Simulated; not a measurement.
# TeNSc3, PBE: a self-consistent calculation at fixed positions

Program: an electronic-structure code (development build), plane waves with its own PAW datasets. The cell is a known structure type with other elements put in, then strained and with its atoms displaced. It was generated, and needn't be a real material.

## Input

Lengths are in Å, energies in eV and positions fractional. Keys for the starting density, mixing and convergence are left out.

```yaml
crystal:
  lattice:
    - [4.601497, 0.011974, 0.014476]
    - [0.011974, 4.663835, -0.00753]
    - [0.014476, -0.00753, 4.6226]
  atoms:
    - { symbol: Te, position: [0.99632, 0.994453, 0.999629] }
    - { symbol: "N", position: [0.49581, 0.502183, 0.502794] }
    - { symbol: Sc, position: [0.508166, 0.496343, 0.001174] }
    - { symbol: Sc, position: [0.009566, 0.502331, 0.510495] }
    - { symbol: Sc, position: [0.512115, 0.008846, 0.506657] }
kpoints:
  mp_grid: { grid: [4, 4, 4], shift: [0.0, 0.5, 0.5] }
magnetization:
  spin_polarized: false
scf:
  occupations: { method: fermi_dirac }
  lower_state_search: "off"
hamiltonian:
  pseudopotentials: { kind: paw }
  xc: pbe
basis:
  ecutwfc: 420
```

## Result

- Free energy: -13776.2198 eV per cell, -2755.2440 eV per atom (its zero depends on the PAW datasets)
- Energy extrapolated to zero smearing: -13776.1231 eV per cell
- Valence electrons: 54
- k-points at the start of the run: 32
- Spin: not polarised

Electrons near each atom are the smooth valence density's integral over a sphere (radii in Å: Te 1.40, N 1.02, Sc 1.40). The spheres may overlap, only waves up to 11 Å⁻¹ are summed, and the values aren't ionic charges.

| Atom | Electrons |
|---|---|
| Te 1 | 14.12 |
| N 2 | 4.80 |
| Sc 3 | 9.61 |
| Sc 4 | 9.62 |
| Sc 5 | 9.60 |

Long-wave Fourier components of the smooth valence density, as its integral over the cell times exp(-iG·r), in electrons:

| h k l | d, Å | Re | Im |
|---|---|---|---|
| 0 1 0 | 4.664 | -0.35 | -0.05 |
| 0 0 1 | 4.622 | -0.30 | 0.96 |
| 1 0 0 | 4.601 | -0.30 | 0.75 |
| 0 1 -1 | 3.288 | 7.00 | 0.58 |
| 1 1 0 | 3.284 | 7.08 | 1.86 |
| 0 1 1 | 3.278 | 7.01 | 0.26 |
| 1 0 1 | 3.271 | 7.01 | 0.75 |
| 1 -1 0 | 3.267 | 6.99 | -0.02 |
| 1 0 -1 | 3.251 | 6.98 | 0.40 |
| 1 1 1 | 2.680 | 22.3 | -1.49 |
| 1 -1 1 | 2.676 | 22.4 | -1.62 |
| 1 1 -1 | 2.674 | 22.4 | -0.32 |
| 1 -1 -1 | 2.659 | 22.3 | -0.44 |
| 0 2 0 | 2.332 | 24.8 | -0.03 |

This state isn't known to be the ground state.
